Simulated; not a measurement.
# Fe4Ge3Pr2, PBE: a self-consistent calculation at fixed positions

Program: an electronic-structure code (development build), plane waves with its own PAW datasets. The cell is a crystal's, with a point defect. It was generated, and needn't be a real material.

## Input

Lengths are in Å, energies in eV and positions fractional. Keys for the starting density, mixing and convergence are left out.

```yaml
crystal:
  lattice:
    - [-0.001429, 8.128867, 0.004199]
    - [4.060614, -0.000714, -0.000799]
    - [2.030979, 2.029157, -5.233755]
  atoms:
    - { symbol: Fe, position: [0.387986, 0.259974, 0.520564] }
    - { symbol: Fe, position: [0.882015, 0.216456, 0.487063] }
    - { symbol: Fe, position: [0.096184, 0.768989, 0.511939] }
    - { symbol: Fe, position: [0.595013, 0.748979, 0.50376] }
    - { symbol: Ge, position: [0.165827, 0.350647, 0.253266] }
    - { symbol: Ge, position: [0.673878, 0.381472, 0.251375] }
    - { symbol: Ge, position: [0.788459, 0.615843, 0.751836] }
    - { symbol: Pr, position: [0.01934, 0.985818, 0.006392] }
    - { symbol: Pr, position: [0.509202, 0.964293, 0.003671] }
kpoints:
  mp_grid: { grid: [3, 5, 4], shift: [0.5, 0.0, 0.0] }
magnetization:
  spin_polarized: false
scf:
  occupations: { method: fermi_dirac }
  lower_state_search: "off"
hamiltonian:
  pseudopotentials: { kind: paw }
  xc: pbe
basis:
  ecutwfc: 420
```

## Result

- Free energy: -44674.6548 eV per cell, -4963.8505 eV per atom (its zero depends on the PAW datasets)
- Energy extrapolated to zero smearing: -44674.0867 eV per cell
- Valence electrons: 132
- k-points at the start of the run: 31
- Spin: not polarised

Electrons near each atom are the smooth valence density's integral over a sphere (radii in Å: Fe 1.40, Ge 1.40, Pr 1.40). The spheres may overlap, only waves up to 11 Å⁻¹ are summed, and the values aren't ionic charges.

| Atom | Electrons |
|---|---|
| Fe 1 | 15.49 |
| Fe 2 | 15.91 |
| Fe 3 | 15.69 |
| Fe 4 | 15.64 |
| Ge 5 | 13.34 |
| Ge 6 | 13.35 |
| Ge 7 | 13.31 |
| Pr 8 | 10.36 |
| Pr 9 | 10.41 |

Long-wave Fourier components of the smooth valence density, as its integral over the cell times exp(-iG·r), in electrons:

| h k l | d, Å | Re | Im |
|---|---|---|---|
| 1 0 0 | 7.580 | 3.20 | 12.6 |
| 1 0 1 | 5.293 | -8.94 | -0.21 |
| 0 0 1 | 5.234 | -37.9 | -10.7 |
| 2 0 0 | 3.790 | 5.82 | -14.5 |
| 2 0 1 | 3.788 | -20.9 | -1.68 |
| 0 1 1 | 3.786 | -12.7 | 7.90 |
| 0 1 0 | 3.785 | -4.69 | -6.32 |
| 1 0 -1 | 3.724 | 8.39 | -1.05 |
| 1 -1 0 | 3.579 | 10.1 | -8.26 |
| 1 1 1 | 3.579 | -2.94 | -12.6 |
| 1 -1 -1 | 3.224 | -14.2 | -5.26 |
| 1 1 0 | 3.222 | -4.86 | -7.59 |
| 2 -1 0 | 2.873 | -4.39 | -2.82 |
| 2 1 1 | 2.872 | -5.49 | 3.39 |

This state isn't known to be the ground state.
